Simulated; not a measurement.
# Ni5Yb, PBE: a self-consistent calculation at fixed positions

Program: an electronic-structure code (development build), plane waves with its own PAW datasets. The cell matches entry 1523790 of the Crystallography Open Database, at 0.976 times its volume per atom.

## Input

Lengths are in Å, energies in eV and positions fractional. Keys for the starting density, mixing and convergence are left out.

```yaml
crystal:
  lattice:
    - [4.802573, 0.0, 0.0]
    - [-2.401287, 4.159151, 0.0]
    - [0.0, 0.0, 3.933527]
  atoms:
    - { symbol: Ni, position: [0.5, 0.0, 0.5] }
    - { symbol: Ni, position: [0.5, 0.5, 0.5] }
    - { symbol: Ni, position: [0.0, 0.5, 0.5] }
    - { symbol: Yb, position: [0.0, 0.0, 0.0] }
    - { symbol: Ni, position: [0.3333, 0.6667, 0.0] }
    - { symbol: Ni, position: [0.6666, 0.3333, 0.0] }
kpoints:
  mp_grid: { grid: [4, 4, 5], shift: [0.0, 0.0, 0.5] }
magnetization:
  spin_polarized: false
scf:
  occupations: { method: fermi_dirac }
  lower_state_search: "off"
hamiltonian:
  pseudopotentials: { kind: paw }
  xc: pbe
basis:
  ecutwfc: 420
```

## Result

- Free energy: -42994.9313 eV per cell, -7165.8219 eV per atom (its zero depends on the PAW datasets)
- Energy extrapolated to zero smearing: -42994.7119 eV per cell
- Valence electrons: 114
- k-points at the start of the run: 21
- Spin: not polarised

Electrons near each atom are the smooth valence density's integral over a sphere (radii in Å: Ni 1.38, Yb 1.40). The spheres may overlap, only waves up to 11 Å⁻¹ are summed, and the values aren't ionic charges.

| Atom | Electrons |
|---|---|
| Ni 1 | 17.92 |
| Ni 2 | 17.93 |
| Ni 3 | 17.93 |
| Yb 4 | 22.28 |
| Ni 5 | 17.92 |
| Ni 6 | 17.92 |

Long-wave Fourier components of the smooth valence density, as its integral over the cell times exp(-iG·r), in electrons:

| h k l | d, Å | Re | Im |
|---|---|---|---|
| 0 1 0 | 4.159 | -11.6 | 0.00 |
| 1 0 0 | 4.159 | -11.6 | 0.00 |
| 1 -1 0 | 4.159 | -11.6 | 0.00 |
| 0 0 1 | 3.933 | 3.71 | 0.00 |
| 0 1 1 | 2.858 | 15.9 | 0.00 |
| 0 1 -1 | 2.858 | 15.9 | 0.00 |
| 1 0 1 | 2.858 | 15.9 | 0.00 |
| 1 0 -1 | 2.858 | 15.9 | 0.00 |
| 1 -1 1 | 2.858 | 15.9 | 0.00 |
| 1 -1 -1 | 2.858 | 15.9 | 0.00 |
| 1 1 0 | 2.401 | 25.9 | 0.01 |
| 1 -2 0 | 2.401 | 25.9 | 0.01 |
| 2 -1 0 | 2.401 | 25.9 | 0.02 |
| 0 2 0 | 2.080 | 33.8 | 0.00 |

This state isn't known to be the ground state.
